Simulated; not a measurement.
# Ag2Th, PBE: a self-consistent calculation at fixed positions

Program: an electronic-structure code (development build), plane waves with its own PAW datasets. The cell is a known structure type with other elements put in, at an estimated volume. It was generated, and needn't be a real material.

## Input

Lengths are in Å, energies in eV and positions fractional. Keys for the starting density, mixing and convergence are left out.

```yaml
crystal:
  lattice:
    - [0.0, 4.366674, 0.0]
    - [4.366674, 0.0, 0.0]
    - [2.183337, 2.183337, -5.087316]
  atoms:
    - { symbol: Ag, position: [0.75, 0.25, 0.5] }
    - { symbol: Ag, position: [0.25, 0.75, 0.5] }
    - { symbol: Th, position: [0.0, 0.0, 0.0] }
kpoints:
  mp_grid: { grid: [5, 5, 4], shift: [0.0, 0.0, 0.0] }
magnetization:
  spin_polarized: false
scf:
  occupations: { method: fermi_dirac }
  lower_state_search: "off"
hamiltonian:
  pseudopotentials: { kind: paw }
  xc: pbe
basis:
  ecutwfc: 420
```

## Result

- Free energy: -28413.6022 eV per cell, -9471.2007 eV per atom (its zero depends on the PAW datasets)
- Energy extrapolated to zero smearing: -28413.5560 eV per cell
- Valence electrons: 50
- k-points at the start of the run: 33
- Spin: not polarised

Electrons near each atom are the smooth valence density's integral over a sphere (radii in Å: Ag 1.40, Th 1.40). The spheres may overlap, only waves up to 11 Å⁻¹ are summed, and the values aren't ionic charges.

| Atom | Electrons |
|---|---|
| Ag 1 | 17.97 |
| Ag 2 | 17.97 |
| Th 3 | 8.33 |

Long-wave Fourier components of the smooth valence density, as the integral over the cell of the density times exp(-iG·r), in electrons:

| h k l | d, Å | Re | Im |
|---|---|---|---|
| 0 0 1 | 5.087 | -25.0 | 0.00 |
| 0 1 0 | 4.013 | 5.88 | 0.00 |
| 0 1 1 | 4.013 | 5.88 | 0.00 |
| 1 0 0 | 4.013 | 5.88 | 0.00 |
| 1 0 1 | 4.013 | 5.88 | 0.00 |
| 1 1 1 | 3.088 | -21.8 | 0.00 |
| 1 -1 0 | 3.088 | -21.8 | 0.00 |
| 0 1 2 | 2.679 | 2.96 | 0.00 |
| 0 1 -1 | 2.679 | 2.96 | 0.00 |
| 1 0 2 | 2.679 | 2.96 | 0.00 |
| 1 0 -1 | 2.679 | 2.96 | 0.00 |
| 1 1 0 | 2.640 | 25.5 | 0.00 |
| 1 1 2 | 2.640 | 25.5 | 0.00 |
| 1 -1 1 | 2.640 | 25.5 | 0.00 |

This state isn't known to be the ground state.
